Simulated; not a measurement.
# Zn2V4O8, PBE: a self-consistent calculation at fixed positions

Program: an electronic-structure code (development build), plane waves with its own PAW datasets. The cell is a slab in vacuum. It was generated, and needn't be a real material.

## Input

Lengths are in Å, energies in eV and positions fractional. Keys for the starting density, mixing and convergence are left out.

```yaml
crystal:
  lattice:
    - [5.778988, 0.0, 0.0]
    - [2.999263, 5.044542, 0.0]
    - [0.0, 0.0, 15.579563]
  atoms:
    - { symbol: Zn, position: [0.198831, 0.163351, 0.141398] }
    - { symbol: Zn, position: [0.521834, 0.508884, 0.213417] }
    - { symbol: V, position: [0.672429, 0.685275, 0.031012] }
    - { symbol: V, position: [0.159919, 0.646275, 0.024235] }
    - { symbol: V, position: [0.865508, 0.801752, 0.17598] }
    - { symbol: V, position: [0.674414, 0.164942, 0.028088] }
    - { symbol: O, position: [0.708391, 0.665936, 0.251774] }
    - { symbol: O, position: [0.536592, 0.954873, 0.105619] }
    - { symbol: O, position: [0.480353, 0.510399, 0.098288] }
    - { symbol: O, position: [0.965066, 0.560784, 0.10343] }
    - { symbol: O, position: [0.102325, 0.698676, 0.25143] }
    - { symbol: O, position: [0.941261, 0.982754, 0.095784] }
    - { symbol: O, position: [0.671299, 0.177558, 0.267656] }
    - { symbol: O, position: [0.168561, 0.174483, 0.278385] }
kpoints:
  mp_grid: { grid: [4, 4, 1], shift: [0.5, 0.5, 0.0] }
magnetization:
  spin_polarized: false
scf:
  occupations: { method: fermi_dirac }
  lower_state_search: "off"
hamiltonian:
  pseudopotentials: { kind: paw }
  xc: pbe
basis:
  ecutwfc: 420
```

## Result

- Free energy: -22814.2240 eV per cell, -1629.5874 eV per atom (its zero depends on the PAW datasets)
- Energy extrapolated to zero smearing: -22813.9386 eV per cell
- Valence electrons: 124
- k-points at the start of the run: 8
- Spin: not polarised

Electrons near each atom are the smooth valence density's integral over a sphere (radii in Å: Zn 1.40, V 1.40, O 0.95). The spheres may overlap, only waves up to 11 Å⁻¹ are summed, and the values aren't ionic charges.

| Atom | Electrons |
|---|---|
| Zn 1 | 11.58 |
| Zn 2 | 12.27 |
| V 3 | 12.90 |
| V 4 | 12.50 |
| V 5 | 14.74 |
| V 6 | 12.76 |
| O 7 | 5.55 |
| O 8 | 5.86 |
| O 9 | 5.74 |
| O 10 | 5.97 |
| O 11 | 5.60 |
| O 12 | 5.86 |
| O 13 | 5.37 |
| O 14 | 5.19 |

Long-wave Fourier components of the smooth valence density, as the integral over the cell of the density times exp(-iG·r), in electrons:

| h k l | d, Å | Re | Im |
|---|---|---|---|
| 0 0 1 | 15.580 | 70.3 | -76.4 |
| 0 0 2 | 7.790 | -1.54 | -55.7 |
| 0 0 3 | 5.193 | -0.11 | -11.0 |
| 1 1 0 | 5.061 | -1.73 | 15.0 |
| 0 1 0 | 5.045 | -6.21 | 15.7 |
| 1 0 0 | 4.967 | -1.30 | 15.5 |
| 1 1 1 | 4.814 | 3.44 | 14.9 |
| 1 1 -1 | 4.814 | -6.42 | 10.0 |
| 0 1 1 | 4.799 | 4.01 | 16.1 |
| 0 1 -1 | 4.799 | -10.4 | 9.71 |
| 1 0 1 | 4.733 | 5.76 | 10.0 |
| 1 0 -1 | 4.733 | -8.83 | 11.2 |
| 1 1 2 | 4.244 | 6.01 | 13.4 |
| 1 1 -2 | 4.244 | -4.64 | 1.99 |

This state isn't known to be the ground state.
